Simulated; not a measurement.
# HgSCsNiF3, a composed functional +U: a self-consistent calculation at fixed positions

Program: an electronic-structure code (development build), plane waves with its own PAW datasets. The cell is a stack of two films. It was generated, and needn't be a real material.

## Input

Lengths are in Å, energies in eV and positions fractional. Keys for the starting density, mixing and convergence are left out.

```yaml
crystal:
  lattice:
    - [5.163012, -0.008969, 0.023375]
    - [-0.007431, 4.312517, -0.056626]
    - [0.029153, -0.085242, 6.376573]
  atoms:
    - { symbol: Hg, position: [0.352182, 0.754293, 0.180542] }
    - { symbol: S, position: [0.60372, 0.260464, 0.172139] }
    - { symbol: Cs, position: [0.116305, 0.200595, 0.571398] }
    - { symbol: Ni, position: [0.648665, 0.652686, 0.817395], spin: 2.0 }
    - { symbol: F, position: [0.610998, 0.204545, 0.81883] }
    - { symbol: F, position: [0.623032, 0.711996, 0.553155] }
    - { symbol: F, position: [0.091206, 0.662081, 0.819306] }
kpoints:
  mp_grid: { grid: [4, 4, 3], shift: [0.5, 0.5, 0.5] }
magnetization:
  spin_polarized: true
scf:
  occupations: { method: methfessel_paxton, width: 0.0532 }
hamiltonian:
  pseudopotentials: { kind: paw }
  xc: { exchange: rpbe, correlation: vwn5 }
  hubbard:
    projectors: all-electron-ortho-atomic
    sites: [{ species: Ni, l: d, u_eff: 1.15 }]
basis:
  ecutwfc: 420
```

## Result

- Free energy: -28924.0994 eV per cell, -4132.0142 eV per atom (its zero depends on the PAW datasets)
- Energy extrapolated to zero smearing: -28924.0992 eV per cell
- Valence electrons: 74
- k-points at the start of the run: 24
- Spin: collinear
- Total spin moment of the cell: about 2.0 μB

Electrons near each atom are the smooth valence density's integral over a sphere (radii in Å: Hg 1.40, S 1.32, Cs 1.40, Ni 1.38, F 0.96). The spheres may overlap, only waves up to 11 Å⁻¹ are summed, and the values aren't ionic charges. The spin moments are the program's own, from other spheres that don't overlap.

| Atom | Electrons | Spin moment, μB |
|---|---|---|
| Hg 1 | 18.54 | -0.01 |
| S 2 | 5.21 | 0.12 |
| Cs 3 | 6.77 | 0.00 |
| Ni 4 | 17.71 | 1.39 |
| F 5 | 6.73 | 0.12 |
| F 6 | 6.79 | 0.09 |
| F 7 | 6.69 | 0.05 |

Eigenvalues of the Hubbard occupation matrices (spin up; spin down):

- Ni 4 3d: 0.98 0.99 1.00 1.00 1.00; 0.17 0.28 0.98 0.99 1.00

Long-wave Fourier components of the smooth valence density, as its integral over the cell times exp(-iG·r), in electrons:

| h k l | d, Å | Re | Im |
|---|---|---|---|
| 0 0 1 | 6.375 | 9.74 | 12.0 |
| 1 0 0 | 5.163 | -22.9 | 3.45 |
| 0 1 0 | 4.311 | -10.1 | 24.5 |
| 1 0 1 | 4.030 | -28.1 | 3.21 |
| 1 0 -1 | 3.994 | 12.9 | -3.45 |
| 0 1 -1 | 3.616 | -3.24 | 16.1 |
| 0 1 1 | 3.528 | -4.44 | -1.90 |
| 1 -1 0 | 3.315 | -0.67 | 4.73 |
| 1 1 0 | 3.304 | 6.15 | -16.5 |
| 0 0 2 | 3.187 | -19.8 | 0.50 |
| 1 -1 1 | 2.973 | -2.56 | 12.4 |
| 1 1 -1 | 2.951 | 8.36 | 17.1 |
| 1 1 1 | 2.916 | 7.14 | -9.68 |
| 1 -1 -1 | 2.910 | -17.5 | -20.4 |

This state isn't known to be the ground state.
